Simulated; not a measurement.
# Ru4Eu2Ga6, r2SCAN: a self-consistent calculation at fixed positions

Program: an electronic-structure code (development build), plane waves with its own PAW datasets. The cell is a known structure type with other elements put in, at an estimated volume. It was generated, and needn't be a real material.

## Input

Lengths are in Å, energies in eV and positions fractional. Keys for the starting density, mixing and convergence are left out.

```yaml
crystal:
  lattice:
    - [5.139113, 3.90331, 0.0]
    - [5.139113, -3.90331, 0.0]
    - [0.0, 0.0, -5.269037]
  atoms:
    - { symbol: Ru, position: [0.209, 0.209, 0.0] }
    - { symbol: Ru, position: [0.791, 0.791, 0.5] }
    - { symbol: Ru, position: [0.791, 0.791, 0.0] }
    - { symbol: Ru, position: [0.209, 0.209, 0.5] }
    - { symbol: Eu, position: [0.337, 0.663, 0.75] }
    - { symbol: Eu, position: [0.663, 0.337, 0.25] }
    - { symbol: Ga, position: [0.551, 0.079, 0.75] }
    - { symbol: Ga, position: [0.449, 0.921, 0.25] }
    - { symbol: Ga, position: [0.079, 0.551, 0.25] }
    - { symbol: Ga, position: [0.921, 0.449, 0.75] }
    - { symbol: Ga, position: [0.935, 0.065, 0.75] }
    - { symbol: Ga, position: [0.065, 0.935, 0.25] }
kpoints:
  mp_grid: { grid: [3, 3, 4], shift: [0.5, 0.5, 0.0] }
magnetization:
  spin_polarized: false
scf:
  occupations: { method: methfessel_paxton, width: 0.0646 }
hamiltonian:
  pseudopotentials: { kind: paw }
  xc: r2scan
basis:
  ecutwfc: 500
```

## Result

- Free energy: -63854.3474 eV per cell, -5321.1956 eV per atom (its zero depends on the PAW datasets)
- Energy extrapolated to zero smearing: -63854.3481 eV per cell
- Valence electrons: 176
- k-points at the start of the run: 19 (the crystal's symmetry wasn't imposed)
- Spin: not polarised

Electrons near each atom are the smooth valence density's integral over a sphere (radii in Å: Ru 1.40, Eu 1.40, Ga 1.40). The spheres may overlap, only waves up to 11 Å⁻¹ are summed, and the values aren't ionic charges.

| Atom | Electrons |
|---|---|
| Ru 1 | 15.45 |
| Ru 2 | 15.45 |
| Ru 3 | 15.45 |
| Ru 4 | 15.45 |
| Eu 5 | 14.65 |
| Eu 6 | 14.65 |
| Ga 7 | 12.53 |
| Ga 8 | 12.53 |
| Ga 9 | 12.53 |
| Ga 10 | 12.53 |
| Ga 11 | 12.49 |
| Ga 12 | 12.49 |

Long-wave Fourier components of the smooth valence density, as its integral over the cell times exp(-iG·r), in electrons:

| h k l | d, Å | Re | Im |
|---|---|---|---|
| 0 1 0 | 6.217 | 19.4 | 0.00 |
| 1 0 0 | 6.217 | 19.4 | 0.00 |
| 1 1 0 | 5.139 | -28.1 | 0.00 |
| 0 1 1 | 4.019 | 4.45 | 0.00 |
| 0 1 -1 | 4.019 | -4.45 | 0.00 |
| 1 0 1 | 4.019 | -4.45 | 0.00 |
| 1 0 -1 | 4.019 | 4.45 | 0.00 |
| 1 -1 0 | 3.903 | 9.87 | 0.00 |
| 1 2 0 | 3.137 | -18.1 | 0.00 |
| 2 1 0 | 3.137 | -18.1 | 0.00 |
| 1 -1 1 | 3.136 | -24.7 | 0.00 |
| 1 -1 -1 | 3.136 | 24.7 | 0.00 |
| 0 2 0 | 3.108 | -6.23 | 0.00 |
| 2 0 0 | 3.108 | -6.23 | 0.00 |

This state isn't known to be the ground state.
